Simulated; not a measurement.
# Ge3Rh3Ho3, a composed functional: a self-consistent calculation at fixed positions

Program: an electronic-structure code (development build), plane waves with its own PAW datasets. The cell is a known structure type with other elements put in, then strained and with its atoms displaced. It was generated, and needn't be a real material.

## Input

Lengths are in Å, energies in eV and positions fractional. Keys for the starting density, mixing and convergence are left out.

```yaml
crystal:
  lattice:
    - [3.868915, 6.346797, 0.036486]
    - [-3.837789, 6.328826, 0.052439]
    - [-0.007973, 0.02566, 3.654332]
  atoms:
    - { symbol: Ge, position: [0.726044, 0.285468, 0.497252] }
    - { symbol: Ge, position: [0.266684, 0.015016, 0.522723] }
    - { symbol: Ge, position: [0.991648, 0.695424, 0.425106] }
    - { symbol: Rh, position: [0.018818, 0.021609, 0.976308] }
    - { symbol: Ho, position: [0.423671, 0.563146, 0.990412] }
    - { symbol: Ho, position: [0.601842, 0.99311, 0.039306] }
    - { symbol: Ho, position: [0.992389, 0.395972, 0.999663] }
    - { symbol: Rh, position: [0.315185, 0.346697, 0.535001] }
    - { symbol: Rh, position: [0.698794, 0.604504, 0.567304] }
kpoints:
  mp_grid: { grid: [3, 3, 5], shift: [0.0, 0.0, 0.5] }
magnetization:
  spin_polarized: false
scf:
  occupations: { method: fermi_dirac }
  lower_state_search: "off"
hamiltonian:
  pseudopotentials: { kind: paw }
  xc: { exchange: slater, correlation: pbe }
basis:
  ecutwfc: 420
```

## Result

- Free energy: -64291.0449 eV per cell, -7143.4494 eV per atom (its zero depends on the PAW datasets)
- Energy extrapolated to zero smearing: -64290.0408 eV per cell
- Valence electrons: 156
- k-points at the start of the run: 23
- Spin: not polarised

Electrons near each atom are the smooth valence density's integral over a sphere (radii in Å: Ge 1.40, Rh 1.40, Ho 1.40). The spheres may overlap, only waves up to 11 Å⁻¹ are summed, and the values aren't ionic charges.

| Atom | Electrons |
|---|---|
| Ge 1 | 13.11 |
| Ge 2 | 12.92 |
| Ge 3 | 12.87 |
| Rh 4 | 16.13 |
| Ho 5 | 19.07 |
| Ho 6 | 18.92 |
| Ho 7 | 19.28 |
| Rh 8 | 16.28 |
| Rh 9 | 16.47 |

Long-wave Fourier components of the smooth valence density, as its integral over the cell times exp(-iG·r), in electrons:

| h k l | d, Å | Re | Im |
|---|---|---|---|
| 1 0 0 | 6.599 | 0.82 | 2.71 |
| 0 1 0 | 6.571 | -13.7 | -10.3 |
| 1 1 0 | 6.337 | -4.12 | -6.94 |
| 1 -1 0 | 3.853 | 7.31 | 1.10 |
| 2 1 0 | 3.712 | 1.36 | -12.5 |
| 1 2 0 | 3.697 | -4.27 | 1.51 |
| 0 0 1 | 3.654 | 3.51 | 3.31 |
| 2 0 0 | 3.300 | 11.3 | -1.64 |
| 0 2 0 | 3.285 | 31.2 | -2.48 |
| 0 1 1 | 3.208 | 13.8 | -3.75 |
| 1 0 1 | 3.202 | 5.33 | -2.51 |
| 1 0 -1 | 3.192 | 0.62 | 4.20 |
| 1 1 1 | 3.185 | 17.4 | 3.29 |
| 0 1 -1 | 3.179 | 6.68 | 5.65 |

This state isn't known to be the ground state.
